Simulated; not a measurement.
# Lu, a composed functional: a self-consistent calculation at fixed positions

Program: an electronic-structure code (development build), plane waves with its own PAW datasets. The system is an isolated atom, molecule or cluster in a periodic box.

## Input

Lengths are in Å, energies in eV and positions fractional. Keys for the starting density, mixing and convergence are left out.

```yaml
crystal:
  lattice:
    - [9.034801, 0.0, 0.0]
    - [0.0, 8.711979, 0.0]
    - [0.0, 0.0, 8.917458]
  atoms:
    - { symbol: Lu, position: [0.5, 0.5, 0.5], spin: 1.0 }
kpoints:
  mp_grid: { grid: [1, 1, 1], shift: [0, 0, 0] }
magnetization:
  spin_polarized: true
scf:
  occupations: { method: fermi_dirac, width: 0.0403 }
hamiltonian:
  pseudopotentials: { kind: paw }
  xc:
    exchange: pbe
    correlation: pbe
    exx: [{ coeff: 0.28, omega: 0.825 }, { coeff: 0.068 }]
basis:
  ecutwfc: 420
```

## Result

- Free energy: -14727.4993 eV per cell, -14727.4993 eV per atom (its zero depends on the PAW datasets)
- Energy extrapolated to zero smearing: -14727.4993 eV per cell
- Valence electrons: 25
- k-points at the start of the run: 1
- Spin: collinear
- Total spin moment of the cell: about 1.0 μB

Electrons near each atom are the smooth valence density's integral over a sphere (radii in Å: Lu 1.40). The spheres may overlap, only waves up to 11 Å⁻¹ are summed, and the values aren't ionic charges. The spin moments are the program's own, from other spheres that don't overlap.

| Atom | Electrons | Spin moment, μB |
|---|---|---|
| Lu 1 | 22.70 | 0.98 |

Long-wave Fourier components of the smooth valence density, as its integral over the cell times exp(-iG·r), in electrons:

| h k l | d, Å | Re | Im |
|---|---|---|---|
| 1 0 0 | 9.035 | -23.6 | 0.00 |
| 0 0 1 | 8.918 | -23.5 | 0.00 |
| 0 1 0 | 8.712 | -23.4 | 0.00 |
| 1 0 1 | 6.347 | 22.4 | 0.00 |
| 1 0 -1 | 6.347 | 22.4 | 0.00 |
| 1 1 0 | 6.271 | 22.3 | 0.00 |
| 1 -1 0 | 6.271 | 22.3 | 0.00 |
| 0 1 1 | 6.232 | 22.2 | 0.00 |
| 0 1 -1 | 6.232 | 22.2 | 0.00 |
| 1 1 1 | 5.130 | -21.2 | 0.00 |
| 1 1 -1 | 5.130 | -21.2 | 0.00 |
| 1 -1 1 | 5.130 | -21.2 | 0.00 |
| 1 -1 -1 | 5.130 | -21.2 | 0.00 |
| 2 0 0 | 4.517 | 20.7 | 0.00 |

This state isn't known to be the ground state.
